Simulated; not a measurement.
# Ga2La, a composed functional: a self-consistent calculation at fixed positions

Program: an electronic-structure code (development build), plane waves with its own PAW datasets. The cell matches entry 1523791 of the Crystallography Open Database, at 1.038 times its volume per atom.

## Input

Lengths are in Å, energies in eV and positions fractional. Keys for the starting density, mixing and convergence are left out.

```yaml
crystal:
  lattice:
    - [4.374531, 0.0, 0.0]
    - [-2.187266, 3.788455, 0.0]
    - [0.0, 0.0, 4.471743]
  atoms:
    - { symbol: Ga, position: [0.3333, 0.6667, 0.5] }
    - { symbol: Ga, position: [0.6666, 0.3333, 0.5] }
    - { symbol: La, position: [0.0, 0.0, 0.0] }
kpoints:
  mp_grid: { grid: [5, 5, 4], shift: [0.0, 0.0, 0.5] }
magnetization:
  spin_polarized: false
scf:
  occupations: { method: cold, width: 0.2659 }
  lower_state_search: "off"
hamiltonian:
  pseudopotentials: { kind: paw }
  xc: { exchange: r2scan, correlation: pbesol }
basis:
  ecutwfc: 500
```

## Result

- Free energy: -13868.0910 eV per cell, -4622.6970 eV per atom (its zero depends on the PAW datasets)
- Energy extrapolated to zero smearing: -13868.0962 eV per cell
- Valence electrons: 37
- k-points at the start of the run: 18
- Spin: not polarised

Electrons near each atom are the smooth valence density's integral over a sphere (radii in Å: Ga 1.40, La 1.40). The spheres may overlap, only waves up to 11 Å⁻¹ are summed, and the values aren't ionic charges.

| Atom | Electrons |
|---|---|
| Ga 1 | 12.16 |
| Ga 2 | 12.16 |
| La 3 | 8.15 |

Long-wave Fourier components of the smooth valence density, as its integral over the cell times exp(-iG·r), in electrons:

| h k l | d, Å | Re | Im |
|---|---|---|---|
| 0 0 1 | 4.472 | -15.1 | 0.00 |
| 0 1 0 | 3.788 | -4.78 | 0.00 |
| 1 0 0 | 3.788 | -4.79 | 0.00 |
| 1 -1 0 | 3.788 | -4.79 | 0.00 |
| 0 1 1 | 2.891 | 12.6 | 0.00 |
| 0 1 -1 | 2.891 | 12.6 | 0.00 |
| 1 0 1 | 2.891 | 12.6 | 0.00 |
| 1 0 -1 | 2.891 | 12.6 | 0.00 |
| 1 -1 1 | 2.891 | 12.6 | 0.00 |
| 1 -1 -1 | 2.891 | 12.6 | 0.00 |
| 0 0 2 | 2.236 | 17.0 | 0.00 |
| 1 1 0 | 2.187 | 16.7 | 0.00 |
| 1 -2 0 | 2.187 | 16.7 | 0.00 |
| 2 -1 0 | 2.187 | 16.7 | 0.01 |

This state isn't known to be the ground state.
